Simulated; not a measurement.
# CrTe6Mg, a composed functional: a self-consistent calculation at fixed positions

Program: an electronic-structure code (development build), plane waves with its own PAW datasets. The cell is a known structure type with other elements put in, at an estimated volume. It was generated, and needn't be a real material.

## Input

Lengths are in Å, energies in eV and positions fractional. Keys for the starting density, mixing and convergence are left out.

```yaml
crystal:
  lattice:
    - [6.978975, 0.0, 0.0]
    - [-3.489487, 6.043976, 0.0]
    - [0.0, -4.029313, 6.005674]
  atoms:
    - { symbol: Cr, position: [0.0, 0.0, 0.0] }
    - { symbol: Te, position: [0.245, 0.9, 0.76] }
    - { symbol: Te, position: [0.86, 0.105, 0.76] }
    - { symbol: Te, position: [0.655, 0.515, 0.76] }
    - { symbol: Te, position: [0.755, 0.1, 0.24] }
    - { symbol: Te, position: [0.14, 0.895, 0.24] }
    - { symbol: Te, position: [0.345, 0.485, 0.24] }
    - { symbol: Mg, position: [0.5, 0.0, 0.5] }
kpoints:
  mp_grid: { grid: [2, 2, 2], shift: [0, 0, 0] }
magnetization:
  spin_polarized: false
scf:
  occupations: { method: fermi_dirac }
hamiltonian:
  pseudopotentials: { kind: paw }
  xc:
    exchange: pbe
    correlation: pbe
    exx: { coeff: 0.126, omega: 0.24 }
basis:
  ecutwfc: 420
```

## Result

The hybrid ran on the mesh above. Its free energy and density were then corrected to a 3×4×3 mesh, by adding the change that a PBE run showed between the two meshes.

- Free energy: -47190.9187 eV per cell, -5898.8648 eV per atom (its zero depends on the PAW datasets)
- Valence electrons: 120
- k-points at the start of the run: 4
- Spin: not polarised

Electrons near each atom are the smooth valence density's integral over a sphere (radii in Å: Cr 1.40, Te 1.40, Mg 1.40). The spheres may overlap, only waves up to 11 Å⁻¹ are summed, and the values aren't ionic charges.

| Atom | Electrons |
|---|---|
| Cr 1 | 13.77 |
| Te 2 | 14.04 |
| Te 3 | 14.04 |
| Te 4 | 14.04 |
| Te 5 | 14.04 |
| Te 6 | 14.04 |
| Te 7 | 14.04 |
| Mg 8 | 9.31 |

Long-wave Fourier components of the smooth valence density, as its integral over the cell times exp(-iG·r), in electrons:

| h k l | d, Å | Re | Im |
|---|---|---|---|
| 0 0 1 | 6.006 | 8.72 | 0.00 |
| 0 1 -1 | 5.730 | 6.41 | 0.00 |
| 1 0 0 | 5.730 | 6.40 | 0.00 |
| 1 -1 0 | 5.730 | 6.41 | 0.00 |
| 0 1 0 | 5.019 | 35.8 | 0.00 |
| 1 0 -1 | 5.019 | 35.9 | 0.00 |
| 1 -1 1 | 5.019 | 35.8 | 0.00 |
| 0 1 -2 | 3.612 | 5.40 | 0.00 |
| 1 0 1 | 3.612 | 5.40 | 0.00 |
| 1 -1 -1 | 3.612 | 5.40 | 0.00 |
| 1 1 -1 | 3.490 | -9.89 | 0.00 |
| 1 -2 1 | 3.490 | -9.89 | 0.00 |
| 2 -1 0 | 3.490 | -9.88 | 0.00 |
| 0 1 1 | 3.095 | 1.84 | 0.00 |

This state isn't known to be the ground state.
